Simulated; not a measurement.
# CoPdH3, r2SCAN: a self-consistent calculation at fixed positions

Program: an electronic-structure code (development build), plane waves with its own PAW datasets. The cell is a slab in vacuum. It was generated, and needn't be a real material.

## Input

Lengths are in Å, energies in eV and positions fractional. Keys for the starting density, mixing and convergence are left out.

```yaml
crystal:
  lattice:
    - [3.237497, 0.0, 0.0]
    - [0.0441, -3.09911, 0.0]
    - [0.0, 0.0, 18.77845899]
  atoms:
    - { symbol: Co, position: [0.964172, 0.977637, 0.4526463], spin: 3.0 }
    - { symbol: Pd, position: [0.523054, 0.578454, 0.54255188], spin: 1.0 }
    - { symbol: H, position: [0.990824, 0.538687, 0.45510619] }
    - { symbol: H, position: [0.513551, 0.013636, 0.45332615] }
    - { symbol: H, position: [0.980885, 0.056022, 0.5473537] }
kpoints:
  mp_grid: { grid: [6, 6, 1], shift: [0.5, 0.5, 0.0] }
magnetization:
  spin_polarized: true
scf:
  occupations: { method: fermi_dirac }
hamiltonian:
  pseudopotentials: { kind: paw }
  xc: r2scan
efield:
  axis: 3
  dipole_correction: true
  amplitude: 0.179
basis:
  ecutwfc: 500
```

## Result

- Free energy: -12162.0775 eV per cell, -2432.4155 eV per atom (its zero depends on the PAW datasets)
- Energy extrapolated to zero smearing: -12162.0380 eV per cell
- Valence electrons: 38
- k-points at the start of the run: 18
- Spin: collinear
- Total spin moment of the cell: about 1.1 μB

Electrons near each atom are the smooth valence density's integral over a sphere (radii in Å: Co 1.39, Pd 1.40, H 0.66). The spheres may overlap, only waves up to 11 Å⁻¹ are summed, and the values aren't ionic charges. The spin moments are the program's own, from other spheres that don't overlap.

| Atom | Electrons | Spin moment, μB |
|---|---|---|
| Co 1 | 17.11 | 0.91 |
| Pd 2 | 17.10 | -0.09 |
| H 3 | 0.83 | -0.03 |
| H 4 | 0.76 | -0.04 |
| H 5 | 0.59 | -0.02 |

Long-wave Fourier components of the smooth valence density, as its integral over the cell times exp(-iG·r), in electrons:

| h k l | d, Å | Re | Im |
|---|---|---|---|
| 0 0 1 | 18.779 | -36.1 | -0.51 |
| 0 0 2 | 9.389 | 30.7 | 0.97 |
| 0 0 3 | 6.260 | -22.9 | -1.33 |
| 0 0 4 | 4.695 | 13.7 | 1.53 |
| 0 0 5 | 3.756 | -4.63 | -1.54 |
| 1 0 0 | 3.237 | 1.11 | 4.94 |
| 1 0 1 | 3.190 | -0.62 | -11.3 |
| 1 0 -1 | 3.190 | -1.38 | 1.90 |
| 0 0 6 | 3.130 | -3.43 | 1.32 |
| 0 1 0 | 3.099 | 2.68 | 7.42 |
| 1 0 2 | 3.060 | -0.03 | 16.4 |
| 1 0 -2 | 3.060 | 1.42 | -8.39 |
| 0 1 1 | 3.058 | -3.35 | -13.2 |
| 0 1 -1 | 3.058 | -1.64 | -0.90 |

This state isn't known to be the ground state.
